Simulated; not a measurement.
# Os2Mo6, a composed functional: a self-consistent calculation at fixed positions

Program: an electronic-structure code (development build), plane waves with its own PAW datasets. The cell matches entry 1522994 of the Crystallography Open Database, at 0.973 times its volume per atom.

## Input

Lengths are in Å, energies in eV and positions fractional. Keys for the starting density, mixing and convergence are left out.

```yaml
crystal:
  lattice:
    - [4.924498, 0.0, 0.0]
    - [0.0, 4.924498, 0.0]
    - [0.0, 0.0, 4.924498]
  atoms:
    - { symbol: Os, position: [0.0, 0.0, 0.0] }
    - { symbol: Os, position: [0.5, 0.5, 0.5] }
    - { symbol: Mo, position: [0.25, 0.0, 0.5] }
    - { symbol: Mo, position: [0.5, 0.75, 0.0] }
    - { symbol: Mo, position: [0.75, 0.0, 0.5] }
    - { symbol: Mo, position: [0.5, 0.25, 0.0] }
    - { symbol: Mo, position: [0.0, 0.5, 0.75] }
    - { symbol: Mo, position: [0.0, 0.5, 0.25] }
kpoints:
  mp_grid: { grid: [2, 2, 2], shift: [0, 0, 0] }
magnetization:
  spin_polarized: false
scf:
  occupations: { method: fermi_dirac }
hamiltonian:
  pseudopotentials: { kind: paw }
  xc:
    exchange: pbe
    correlation: pbe
    exx: { coeff: 0.44, omega: 0.172 }
basis:
  ecutwfc: 420
```

## Result

The hybrid ran on the mesh above. Its free energy and density were then corrected to a 4×4×4 mesh, by adding the change that a PBE run showed between the two meshes.

- Free energy: -52530.2401 eV per cell, -6566.2800 eV per atom (its zero depends on the PAW datasets)
- Valence electrons: 116
- k-points at the start of the run: 4
- Spin: not polarised

Electrons near each atom are the smooth valence density's integral over a sphere (radii in Å: Os 1.40, Mo 1.40). The spheres may overlap, only waves up to 11 Å⁻¹ are summed, and the values aren't ionic charges.

| Atom | Electrons |
|---|---|
| Os 1 | 15.13 |
| Os 2 | 15.13 |
| Mo 3 | 12.99 |
| Mo 4 | 12.99 |
| Mo 5 | 12.99 |
| Mo 6 | 12.99 |
| Mo 7 | 12.99 |
| Mo 8 | 12.99 |

Long-wave Fourier components of the smooth valence density, as its integral over the cell times exp(-iG·r), in electrons:

| h k l | d, Å | Re | Im |
|---|---|---|---|
| 0 1 1 | 3.482 | 3.00 | 0.00 |
| 0 1 -1 | 3.482 | 3.00 | 0.00 |
| 1 0 1 | 3.482 | 3.00 | 0.00 |
| 1 0 -1 | 3.482 | 3.00 | 0.00 |
| 1 1 0 | 3.482 | 3.00 | 0.00 |
| 1 -1 0 | 3.482 | 3.00 | 0.00 |
| 0 0 2 | 2.462 | 26.8 | 0.00 |
| 0 2 0 | 2.462 | 26.8 | 0.00 |
| 2 0 0 | 2.462 | 26.8 | 0.00 |
| 0 1 2 | 2.202 | 20.2 | 0.00 |
| 0 1 -2 | 2.202 | 20.2 | 0.00 |
| 0 2 1 | 2.202 | -20.2 | 0.00 |
| 0 2 -1 | 2.202 | -20.2 | 0.00 |
| 1 0 2 | 2.202 | -20.2 | 0.00 |

This state isn't known to be the ground state.
